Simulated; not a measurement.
# Nd2Ga4, r2SCAN: a self-consistent calculation at fixed positions

Program: an electronic-structure code (development build), plane waves with its own PAW datasets. The cell matches entry 1522483 of the Crystallography Open Database, at 1.045 times its volume per atom.

## Input

Lengths are in Å, energies in eV and positions fractional. Keys for the starting density, mixing and convergence are left out.

```yaml
crystal:
  lattice:
    - [2.16917398, 3.75712097, 0.0]
    - [-2.16917398, 3.75712097, 4.33834797]
    - [4.33834797, 0.0, 4.33834797]
  atoms:
    - { symbol: Nd, position: [0.0, 0.0, 0.0], spin: 3.0 }
    - { symbol: Nd, position: [0.5, 0.5, 0.5], spin: -3.0 }
    - { symbol: Ga, position: [0.25, 0.4167, 0.0833] }
    - { symbol: Ga, position: [0.75, 0.9167, 0.5833] }
    - { symbol: Ga, position: [0.24995, 0.08335, 0.41665] }
    - { symbol: Ga, position: [0.74995, 0.58335, 0.91665] }
kpoints:
  mp_grid: { grid: [5, 3, 3], shift: [0.0, 0.5, 0.5] }
magnetization:
  spin_polarized: true
scf:
  occupations: { method: fermi_dirac }
hamiltonian:
  pseudopotentials: { kind: paw }
  xc: r2scan
basis:
  ecutwfc: 500
```

## Result

- Free energy: -29856.2210 eV per cell, -4976.0368 eV per atom (its zero depends on the PAW datasets)
- Energy extrapolated to zero smearing: -29856.1219 eV per cell
- Valence electrons: 80
- k-points at the start of the run: 23
- Spin: collinear
- Total spin moment of the cell: about 0.0 μB

Electrons near each atom are the smooth valence density's integral over a sphere (radii in Å: Nd 1.40, Ga 1.40). The spheres may overlap, only waves up to 11 Å⁻¹ are summed, and the values aren't ionic charges. The spin moments are the program's own, from other spheres that don't overlap.

| Atom | Electrons | Spin moment, μB |
|---|---|---|
| Nd 1 | 11.40 | 3.35 |
| Nd 2 | 11.40 | -3.35 |
| Ga 3 | 12.22 | 0.00 |
| Ga 4 | 12.22 | 0.00 |
| Ga 5 | 12.22 | 0.00 |
| Ga 6 | 12.22 | 0.00 |

Long-wave Fourier components of the smooth valence density, as its integral over the cell times exp(-iG·r), in electrons:

| h k l | d, Å | Re | Im |
|---|---|---|---|
| 0 1 1 | 4.338 | -24.2 | 0.00 |
| 1 1 0 | 3.757 | -3.88 | 0.00 |
| 0 1 -1 | 3.757 | -3.89 | 0.01 |
| 1 0 1 | 3.757 | -3.90 | -0.01 |
| 1 2 1 | 2.840 | 29.8 | 0.00 |
| 1 0 -1 | 2.840 | 29.8 | 0.00 |
| 0 0 2 | 2.840 | 29.8 | 0.01 |
| 0 2 0 | 2.840 | 29.8 | -0.01 |
| 1 1 2 | 2.840 | 29.8 | 0.01 |
| 1 -1 0 | 2.840 | 29.8 | 0.01 |
| 1 2 -1 | 2.169 | 37.1 | -0.01 |
| 2 1 1 | 2.169 | 37.1 | 0.01 |
| 0 2 2 | 2.169 | 37.0 | 0.00 |
| 1 -1 2 | 2.169 | 37.1 | 0.02 |

This state isn't known to be the ground state. An open f shell has many self-consistent states, and a run often ends in a higher one.
